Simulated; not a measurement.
# S2Cu3Cl2Ga6, r2SCAN: a self-consistent calculation at fixed positions

Program: an electronic-structure code (development build), plane waves with its own PAW datasets. The cell is a known structure type with other elements put in, then strained and with its atoms displaced. It was generated, and needn't be a real material.

## Input

Lengths are in Å, energies in eV and positions fractional. Keys for the starting density, mixing and convergence are left out.

```yaml
crystal:
  lattice:
    - [4.736731, 3.2008, -0.004319]
    - [4.743208, -3.210108, -0.025708]
    - [2.80699, -0.027209, -7.701789]
  atoms:
    - { symbol: S, position: [0.876177, 0.828405, 0.728221] }
    - { symbol: S, position: [0.143346, 0.127528, 0.279841] }
    - { symbol: Cu, position: [0.00386, 0.022857, 0.986088] }
    - { symbol: Cu, position: [0.423771, 0.418491, 0.833365] }
    - { symbol: Cu, position: [0.568738, 0.563323, 0.167223] }
    - { symbol: Cl, position: [0.296783, 0.287299, 0.600552] }
    - { symbol: Cl, position: [0.717288, 0.733301, 0.342657] }
    - { symbol: Ga, position: [0.74673, 0.086316, 0.856427] }
    - { symbol: Ga, position: [0.887631, 0.280601, 0.131446] }
    - { symbol: Ga, position: [0.273555, 0.86733, 0.16009] }
    - { symbol: Ga, position: [0.092038, 0.731397, 0.868116] }
    - { symbol: Ga, position: [0.338268, 0.36347, 0.116701] }
    - { symbol: Ga, position: [0.646868, 0.631782, 0.86742] }
kpoints:
  mp_grid: { grid: [4, 4, 3], shift: [0.0, 0.5, 0.5] }
magnetization:
  spin_polarized: false
scf:
  occupations: { method: gaussian, width: 0.0505 }
  lower_state_search: "off"
hamiltonian:
  pseudopotentials: { kind: paw }
  xc: r2scan
basis:
  ecutwfc: 500
```

## Result

- Free energy: -46596.8283 eV per cell, -3584.3714 eV per atom (its zero depends on the PAW datasets)
- Energy extrapolated to zero smearing: -46596.8245 eV per cell
- Valence electrons: 161
- k-points at the start of the run: 24
- Spin: not polarised

Electrons near each atom are the smooth valence density's integral over a sphere (radii in Å: S 1.32, Cu 1.40, Cl 1.28, Ga 1.40). The spheres may overlap, only waves up to 11 Å⁻¹ are summed, and the values aren't ionic charges.

| Atom | Electrons |
|---|---|
| S 1 | 6.77 |
| S 2 | 6.38 |
| Cu 3 | 20.02 |
| Cu 4 | 19.37 |
| Cu 5 | 19.75 |
| Cl 6 | 6.14 |
| Cl 7 | 6.17 |
| Ga 8 | 13.74 |
| Ga 9 | 13.65 |
| Ga 10 | 13.58 |
| Ga 11 | 13.90 |
| Ga 12 | 12.70 |
| Ga 13 | 12.72 |

Long-wave Fourier components of the smooth valence density, as its integral over the cell times exp(-iG·r), in electrons:

| h k l | d, Å | Re | Im |
|---|---|---|---|
| 0 0 1 | 7.693 | 73.2 | 0.21 |
| 1 0 0 | 5.202 | -7.14 | -0.75 |
| 0 1 0 | 5.200 | -11.7 | -1.01 |
| 0 1 1 | 4.793 | -3.08 | 0.35 |
| 1 0 1 | 4.766 | -1.89 | 4.45 |
| 1 1 1 | 4.601 | -3.53 | -1.68 |
| 1 1 0 | 4.448 | 42.8 | 0.75 |
| 1 0 -1 | 3.963 | 10.6 | -1.61 |
| 0 1 -1 | 3.946 | 1.14 | -3.87 |
| 0 0 2 | 3.846 | -15.5 | 3.71 |
| 1 1 2 | 3.586 | -26.4 | 1.80 |
| 0 1 2 | 3.453 | 4.47 | -1.42 |
| 1 0 2 | 3.432 | 7.59 | 1.96 |
| 1 1 -1 | 3.378 | 80.1 | 0.05 |

This state isn't known to be the ground state.
